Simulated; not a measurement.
# O2Bi2Br6, PBEsol: a self-consistent calculation at fixed positions

Program: an electronic-structure code (development build), plane waves with its own PAW datasets. The cell is a known structure type with other elements put in, then strained and with its atoms displaced. It was generated, and needn't be a real material.

## Input

Lengths are in Å, energies in eV and positions fractional. Keys for the starting density, mixing and convergence are left out.

```yaml
crystal:
  lattice:
    - [0.023504, 4.006416, -0.054568]
    - [8.583312, -1.951867, -0.028823]
    - [3.865878, 0.143261, -8.977776]
  atoms:
    - { symbol: O, position: [0.741935, 0.483367, 0.570959] }
    - { symbol: O, position: [0.318302, 0.541375, 0.434954] }
    - { symbol: Bi, position: [0.225462, 0.411077, 0.681913] }
    - { symbol: Bi, position: [0.851501, 0.619593, 0.32461] }
    - { symbol: Br, position: [0.275524, 0.667218, 0.752008] }
    - { symbol: Br, position: [0.715062, 0.333356, 0.247155] }
    - { symbol: Br, position: [0.647643, 0.223318, 0.952076] }
    - { symbol: Br, position: [0.402166, 0.768981, 0.084831] }
    - { symbol: Br, position: [0.034534, 0.106542, 0.642743] }
    - { symbol: Br, position: [0.923473, 0.910678, 0.337115] }
kpoints:
  mp_grid: { grid: [5, 3, 2], shift: [0.0, 0.0, 0.5] }
magnetization:
  spin_polarized: false
scf:
  occupations: { method: methfessel_paxton, width: 0.0274 }
  lower_state_search: "off"
hamiltonian:
  pseudopotentials: { kind: paw }
  xc: pbesol
basis:
  ecutwfc: 420
```

## Result

- Free energy: -42022.3067 eV per cell, -4202.2307 eV per atom (its zero depends on the PAW datasets)
- Energy extrapolated to zero smearing: -42022.3064 eV per cell
- Valence electrons: 84
- k-points at the start of the run: 15
- Spin: not polarised

Electrons near each atom are the smooth valence density's integral over a sphere (radii in Å: O 0.95, Bi 1.40, Br 1.40). The spheres may overlap, only waves up to 11 Å⁻¹ are summed, and the values aren't ionic charges.

| Atom | Electrons |
|---|---|
| O 1 | 5.59 |
| O 2 | 5.59 |
| Bi 3 | 12.71 |
| Bi 4 | 12.72 |
| Br 5 | 5.98 |
| Br 6 | 5.86 |
| Br 7 | 5.87 |
| Br 8 | 5.95 |
| Br 9 | 5.88 |
| Br 10 | 5.99 |

Long-wave Fourier components of the smooth valence density, as its integral over the cell times exp(-iG·r), in electrons:

| h k l | d, Å | Re | Im |
|---|---|---|---|
| 0 0 1 | 8.950 | -18.0 | -1.37 |
| 0 1 0 | 7.872 | -26.6 | 2.40 |
| 0 1 1 | 7.619 | 30.2 | -4.39 |
| 0 1 -1 | 4.999 | 0.72 | 0.51 |
| 0 1 2 | 4.806 | -3.37 | -1.37 |
| 0 0 2 | 4.475 | -12.7 | -1.61 |
| 0 2 1 | 4.294 | -23.6 | 6.32 |
| 0 2 0 | 3.936 | 4.97 | -3.12 |
| 1 0 0 | 3.882 | 5.14 | 0.46 |
| 1 -1 0 | 3.881 | 0.67 | 1.67 |
| 0 2 2 | 3.809 | 12.4 | -3.82 |
| 1 0 1 | 3.736 | 8.81 | -1.01 |
| 1 -1 -1 | 3.660 | 4.39 | -0.96 |
| 1 -1 1 | 3.470 | -26.9 | 1.92 |

This state isn't known to be the ground state.
